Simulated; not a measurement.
# O8La4AuLi, r2SCAN: a self-consistent calculation at fixed positions

Program: an electronic-structure code (development build), plane waves with its own PAW datasets. The cell matches entry 1510248 of the Crystallography Open Database, at 1.030 times its volume per atom.

## Input

Lengths are in Å, energies in eV and positions fractional. Keys for the starting density, mixing and convergence are left out.

```yaml
crystal:
  lattice:
    - [-5.825564, 0.0, 0.0]
    - [0.0, -5.819403, 0.0]
    - [0.0, 2.909702, 6.295163]
  atoms:
    - { symbol: O, position: [0.747, 0.7532, 0.0] }
    - { symbol: O, position: [0.253, 0.2468, 0.0] }
    - { symbol: O, position: [0.747, 0.2468, 0.0] }
    - { symbol: O, position: [0.253, 0.7532, 0.0] }
    - { symbol: La, position: [0.0, 0.14907, 0.29814] }
    - { symbol: La, position: [0.0, 0.85093, 0.70186] }
    - { symbol: La, position: [0.5, 0.35036, 0.70072] }
    - { symbol: La, position: [0.5, 0.64964, 0.29928] }
    - { symbol: Au, position: [0.5, 0.0, 0.0] }
    - { symbol: O, position: [0.7508, 0.0, 0.5] }
    - { symbol: O, position: [0.2492, 0.5, 0.5] }
    - { symbol: O, position: [0.2492, 0.0, 0.5] }
    - { symbol: O, position: [0.7508, 0.5, 0.5] }
    - { symbol: Li, position: [0.0, 0.5, 0.0] }
kpoints:
  mp_grid: { grid: [3, 4, 3], shift: [0.5, 0.0, 0.0] }
magnetization:
  spin_polarized: false
scf:
  occupations: { method: fermi_dirac }
  lower_state_search: "off"
hamiltonian:
  pseudopotentials: { kind: paw }
  xc: r2scan
basis:
  ecutwfc: 500
```

## Result

- Free energy: -42996.8565 eV per cell, -3071.2040 eV per atom (its zero depends on the PAW datasets)
- Energy extrapolated to zero smearing: -42996.8564 eV per cell
- Valence electrons: 114
- k-points at the start of the run: 14
- Spin: not polarised

Electrons near each atom are the smooth valence density's integral over a sphere (radii in Å: O 0.95, La 1.40, Au 1.40, Li 1.40). The spheres may overlap, only waves up to 11 Å⁻¹ are summed, and the values aren't ionic charges.

| Atom | Electrons |
|---|---|
| O 1 | 5.65 |
| O 2 | 5.65 |
| O 3 | 5.65 |
| O 4 | 5.65 |
| La 5 | 8.20 |
| La 6 | 8.20 |
| La 7 | 8.19 |
| La 8 | 8.19 |
| Au 9 | 18.17 |
| O 10 | 5.72 |
| O 11 | 5.72 |
| O 12 | 5.72 |
| O 13 | 5.72 |
| Li 14 | 3.00 |

Long-wave Fourier components of the smooth valence density, as its integral over the cell times exp(-iG·r), in electrons:

| h k l | d, Å | Re | Im |
|---|---|---|---|
| 0 0 1 | 6.295 | 8.88 | 0.00 |
| 1 0 0 | 5.826 | -14.3 | 0.00 |
| 0 1 0 | 5.282 | 14.0 | 0.00 |
| 0 1 -1 | 5.282 | 14.0 | 0.00 |
| 1 0 1 | 4.276 | -12.8 | 0.00 |
| 1 0 -1 | 4.276 | -12.8 | 0.00 |
| 1 1 0 | 3.913 | -2.19 | 0.00 |
| 1 -1 0 | 3.913 | -2.19 | 0.00 |
| 1 1 -1 | 3.913 | -2.19 | 0.00 |
| 1 -1 1 | 3.913 | -2.19 | 0.00 |
| 0 1 1 | 3.404 | 11.1 | 0.00 |
| 0 1 -2 | 3.404 | 11.1 | 0.00 |
| 0 0 2 | 3.148 | 37.3 | 0.00 |
| 1 1 1 | 2.939 | -28.0 | 0.00 |

This state isn't known to be the ground state.
